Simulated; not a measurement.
# Ti6Hg2, PBE: a self-consistent calculation at fixed positions

Program: an electronic-structure code (development build), plane waves with its own PAW datasets. The cell is strained, with displaced atoms. It was generated, and needn't be a real material.

## Input

Lengths are in Å, energies in eV and positions fractional. Keys for the starting density, mixing and convergence are left out.

```yaml
crystal:
  lattice:
    - [8.137683, 0.006154, 0.000683]
    - [0.003077, 4.067449, -0.003477]
    - [0.000342, -0.003477, 4.072258]
  atoms:
    - { symbol: Ti, position: [0.014317, 0.580838, 0.484537] }
    - { symbol: Ti, position: [0.518674, 0.519148, 0.515052] }
    - { symbol: Ti, position: [0.239118, 0.997263, 0.472852] }
    - { symbol: Ti, position: [0.778026, 0.036148, 0.458862] }
    - { symbol: Ti, position: [0.246519, 0.491393, 0.962387] }
    - { symbol: Ti, position: [0.769152, 0.478012, 0.966713] }
    - { symbol: Hg, position: [0.001906, 0.07444, 0.998332] }
    - { symbol: Hg, position: [0.48497, 0.011908, 0.986757] }
kpoints:
  mp_grid: { grid: [3, 5, 5], shift: [0.5, 0.5, 0.5] }
magnetization:
  spin_polarized: false
scf:
  occupations: { method: fermi_dirac }
  lower_state_search: "off"
hamiltonian:
  pseudopotentials: { kind: paw }
  xc: pbe
basis:
  ecutwfc: 420
```

## Result

- Free energy: -42623.9892 eV per cell, -5327.9986 eV per atom (its zero depends on the PAW datasets)
- Energy extrapolated to zero smearing: -42623.8128 eV per cell
- Valence electrons: 112
- k-points at the start of the run: 38
- Spin: not polarised

Electrons near each atom are the smooth valence density's integral over a sphere (radii in Å: Ti 1.40, Hg 1.40). The spheres may overlap, only waves up to 11 Å⁻¹ are summed, and the values aren't ionic charges.

| Atom | Electrons |
|---|---|
| Ti 1 | 11.14 |
| Ti 2 | 10.86 |
| Ti 3 | 11.05 |
| Ti 4 | 11.03 |
| Ti 5 | 11.04 |
| Ti 6 | 11.05 |
| Hg 7 | 19.11 |
| Hg 8 | 18.89 |

Long-wave Fourier components of the smooth valence density, as its integral over the cell times exp(-iG·r), in electrons:

| h k l | d, Å | Re | Im |
|---|---|---|---|
| 1 0 0 | 8.138 | 4.39 | -1.91 |
| 0 0 1 | 4.072 | 12.6 | 1.57 |
| 2 0 0 | 4.069 | 12.8 | 2.41 |
| 0 1 0 | 4.067 | 12.0 | -6.17 |
| 1 0 1 | 3.642 | 0.06 | -4.36 |
| 1 0 -1 | 3.642 | -1.70 | 1.39 |
| 1 1 0 | 3.640 | 3.12 | -4.78 |
| 1 -1 0 | 3.636 | -2.51 | 0.75 |
| 0 1 -1 | 2.880 | 8.32 | -5.49 |
| 2 1 0 | 2.879 | 11.8 | 5.38 |
| 2 0 1 | 2.879 | 9.95 | 5.68 |
| 2 0 -1 | 2.878 | 9.86 | 3.94 |
| 0 1 1 | 2.875 | 8.90 | -15.5 |
| 2 -1 0 | 2.874 | 8.46 | 4.20 |

This state isn't known to be the ground state.
